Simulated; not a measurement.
# Pd2, PBE: a self-consistent calculation at fixed positions

Program: an electronic-structure code (development build), plane waves with its own PAW datasets. The system is an isolated atom, molecule or cluster in a periodic box.

## Input

Lengths are in Å, energies in eV and positions fractional. Keys for the starting density, mixing and convergence are left out.

```yaml
crystal:
  lattice:
    - [9.410327, 0.0, 0.0]
    - [0.0, 10.957323, 0.0]
    - [0.0, 0.0, 8.734533]
  atoms:
    - { symbol: Pd, position: [0.536056, 0.202453, 0.924444] }
    - { symbol: Pd, position: [0.418817, 0.42695, 0.876242] }
kpoints:
  mp_grid: { grid: [1, 1, 1], shift: [0.0, 0.0, 0.0] }
magnetization:
  spin_polarized: false
scf:
  occupations: { method: fermi_dirac }
  lower_state_search: "off"
hamiltonian:
  pseudopotentials: { kind: paw }
  xc: pbe
basis:
  ecutwfc: 420
```

## Result

- Free energy: -13939.4503 eV per cell, -6969.7252 eV per atom (its zero depends on the PAW datasets)
- Energy extrapolated to zero smearing: -13939.2664 eV per cell
- Valence electrons: 36
- k-points at the start of the run: 1
- Spin: not polarised

Electrons near each atom are the smooth valence density's integral over a sphere (radii in Å: Pd 1.40). The spheres may overlap, only waves up to 11 Å⁻¹ are summed, and the values aren't ionic charges.

| Atom | Electrons |
|---|---|
| Pd 1 | 16.92 |
| Pd 2 | 16.92 |

Long-wave Fourier components of the smooth valence density, as its integral over the cell times exp(-iG·r), in electrons:

| h k l | d, Å | Re | Im |
|---|---|---|---|
| 0 1 0 | 10.957 | -10.5 | -24.3 |
| 1 0 0 | 9.410 | -31.7 | -4.52 |
| 0 0 1 | 8.735 | 27.2 | 19.7 |
| 1 1 0 | 7.139 | 8.17 | 30.1 |
| 1 -1 0 | 7.139 | 8.31 | -13.6 |
| 0 1 1 | 6.830 | 6.09 | -27.3 |
| 0 1 -1 | 6.830 | -18.5 | -11.1 |
| 1 0 1 | 6.402 | -20.3 | -19.6 |
| 1 0 -1 | 6.402 | -28.0 | 14.7 |
| 1 1 1 | 5.528 | -10.9 | 28.8 |
| 1 1 -1 | 5.528 | 21.5 | 17.4 |
| 1 -1 1 | 5.528 | 9.96 | -4.16 |
| 1 -1 -1 | 5.528 | -1.48 | -19.0 |
| 0 2 0 | 5.479 | -3.57 | 3.77 |

This state isn't known to be the ground state.
